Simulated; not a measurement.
# O8Cl2Bi4Dy2, r2SCAN: a self-consistent calculation at fixed positions

Program: an electronic-structure code (development build), plane waves with its own PAW datasets. The cell is a slab in vacuum. It was generated, and needn't be a real material.

## Input

Lengths are in Å, energies in eV and positions fractional. Keys for the starting density, mixing and convergence are left out.

```yaml
crystal:
  lattice:
    - [3.942205, 0.0, 0.0]
    - [-0.048146, 9.087666, 0.0]
    - [0.0, 0.0, 15.092341]
  atoms:
    - { symbol: O, position: [0.001048, 0.848798, 0.058564] }
    - { symbol: O, position: [0.009937, 0.841003, 0.319853] }
    - { symbol: O, position: [0.438601, 0.844626, 0.196105] }
    - { symbol: O, position: [0.478571, 0.8378, 0.451974] }
    - { symbol: O, position: [0.017035, 0.133218, 0.063471] }
    - { symbol: O, position: [0.921321, 0.154163, 0.313958] }
    - { symbol: O, position: [0.482323, 0.162553, 0.191121] }
    - { symbol: O, position: [0.49327, 0.149453, 0.451347] }
    - { symbol: Cl, position: [0.955365, 0.50054, 0.194229] }
    - { symbol: Cl, position: [0.932489, 0.497381, 0.451953] }
    - { symbol: Bi, position: [0.492401, 0.731645, 0.072459] }
    - { symbol: Bi, position: [0.493115, 0.710142, 0.326574] }
    - { symbol: Bi, position: [0.478252, 0.271581, 0.070157] }
    - { symbol: Bi, position: [0.454675, 0.279033, 0.318327] }
    - { symbol: Dy, position: [0.015731, 0.997857, 0.199166] }
    - { symbol: Dy, position: [0.965475, 0.976545, 0.453502] }
kpoints:
  mp_grid: { grid: [5, 2, 1], shift: [0.5, 0.0, 0.0] }
magnetization:
  spin_polarized: false
scf:
  occupations: { method: fermi_dirac }
  lower_state_search: standard
hamiltonian:
  pseudopotentials: { kind: paw }
  xc: r2scan
basis:
  ecutwfc: 500
```

## Result

- Free energy: -77593.5510 eV per cell, -4849.5969 eV per atom (its zero depends on the PAW datasets)
- Energy extrapolated to zero smearing: -77593.3075 eV per cell
- Valence electrons: 162
- k-points at the start of the run: 6
- Spin: not polarised

Electrons near each atom are the smooth valence density's integral over a sphere (radii in Å: O 0.95, Cl 1.28, Bi 1.40, Dy 1.40). The spheres may overlap, only waves up to 11 Å⁻¹ are summed, and the values aren't ionic charges.

| Atom | Electrons |
|---|---|
| O 1 | 5.60 |
| O 2 | 5.70 |
| O 3 | 5.73 |
| O 4 | 5.63 |
| O 5 | 5.57 |
| O 6 | 5.69 |
| O 7 | 5.75 |
| O 8 | 5.52 |
| Cl 9 | 6.18 |
| Cl 10 | 6.13 |
| Bi 11 | 12.67 |
| Bi 12 | 12.61 |
| Bi 13 | 12.69 |
| Bi 14 | 12.66 |
| Dy 15 | 17.86 |
| Dy 16 | 17.66 |

Long-wave Fourier components of the smooth valence density, as its integral over the cell times exp(-iG·r), in electrons:

| h k l | d, Å | Re | Im |
|---|---|---|---|
| 0 0 1 | 15.092 | -4.65 | -101 |
| 0 1 0 | 9.088 | 41.4 | 3.30 |
| 0 1 1 | 7.785 | -6.86 | -27.7 |
| 0 1 -1 | 7.785 | -8.32 | 21.5 |
| 0 0 2 | 7.546 | 2.83 | -1.39 |
| 0 1 2 | 5.806 | 0.46 | 0.83 |
| 0 1 -2 | 5.806 | 4.87 | 5.98 |
| 0 0 3 | 5.031 | -6.27 | -32.7 |
| 0 2 0 | 4.544 | -14.2 | 3.62 |
| 0 1 3 | 4.401 | -16.4 | -6.89 |
| 0 1 -3 | 4.401 | -24.0 | 4.94 |
| 0 2 1 | 4.351 | -19.9 | 7.32 |
| 0 2 -1 | 4.351 | -20.9 | -13.7 |
| 1 0 0 | 3.942 | -1.01 | -1.89 |

This state isn't known to be the ground state.
